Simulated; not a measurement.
# CaAuPdSi2, PBE: a self-consistent calculation at fixed positions

Program: an electronic-structure code (development build), plane waves with its own PAW datasets. The cell is a crystal's, with a point defect. It was generated, and needn't be a real material.

## Input

Lengths are in Å, energies in eV and positions fractional. Keys for the starting density, mixing and convergence are left out.

```yaml
crystal:
  lattice:
    - [-0.004276, 4.174235, 0.001696]
    - [4.204292, -0.004276, -0.020219]
    - [2.123457, 2.083012, -4.86144]
  atoms:
    - { symbol: Ca, position: [0.977618, 0.0023, 0.991486] }
    - { symbol: Au, position: [0.755835, 0.235145, 0.50596] }
    - { symbol: Pd, position: [0.270818, 0.731621, 0.49864] }
    - { symbol: Si, position: [0.348178, 0.341043, 0.270512] }
    - { symbol: Si, position: [0.629434, 0.701595, 0.690187] }
kpoints:
  mp_grid: { grid: [5, 5, 4], shift: [0.5, 0.5, 0.0] }
magnetization:
  spin_polarized: false
scf:
  occupations: { method: fermi_dirac }
  lower_state_search: "off"
hamiltonian:
  pseudopotentials: { kind: paw }
  xc: pbe
basis:
  ecutwfc: 420
```

## Result

- Free energy: -23211.4632 eV per cell, -4642.2926 eV per atom (its zero depends on the PAW datasets)
- Energy extrapolated to zero smearing: -23211.4330 eV per cell
- Valence electrons: 55
- k-points at the start of the run: 51
- Spin: not polarised

Electrons near each atom are the smooth valence density's integral over a sphere (radii in Å: Ca 1.40, Au 1.40, Pd 1.40, Si 1.40). The spheres may overlap, only waves up to 11 Å⁻¹ are summed, and the values aren't ionic charges.

| Atom | Electrons |
|---|---|
| Ca 1 | 8.50 |
| Au 2 | 18.48 |
| Pd 3 | 17.83 |
| Si 4 | 3.81 |
| Si 5 | 4.51 |

Long-wave Fourier components of the smooth valence density, as its integral over the cell times exp(-iG·r), in electrons:

| h k l | d, Å | Re | Im |
|---|---|---|---|
| 0 0 1 | 4.852 | -24.2 | 0.73 |
| 0 1 1 | 3.871 | 4.76 | 0.65 |
| 0 1 0 | 3.844 | 4.93 | -0.18 |
| 1 0 0 | 3.836 | 3.02 | 1.17 |
| 1 0 1 | 3.833 | 5.10 | 0.56 |
| 1 -1 0 | 2.965 | -15.2 | 5.69 |
| 1 1 1 | 2.959 | -15.6 | 0.98 |
| 0 1 2 | 2.576 | 4.71 | 0.61 |
| 1 0 -1 | 2.558 | 7.31 | 0.41 |
| 1 0 2 | 2.556 | 5.67 | 1.41 |
| 0 1 -1 | 2.552 | 5.65 | -0.83 |
| 1 -1 -1 | 2.538 | 24.2 | -3.04 |
| 1 1 2 | 2.533 | 24.3 | 0.92 |
| 1 -1 1 | 2.522 | 23.4 | -3.27 |

This state isn't known to be the ground state.
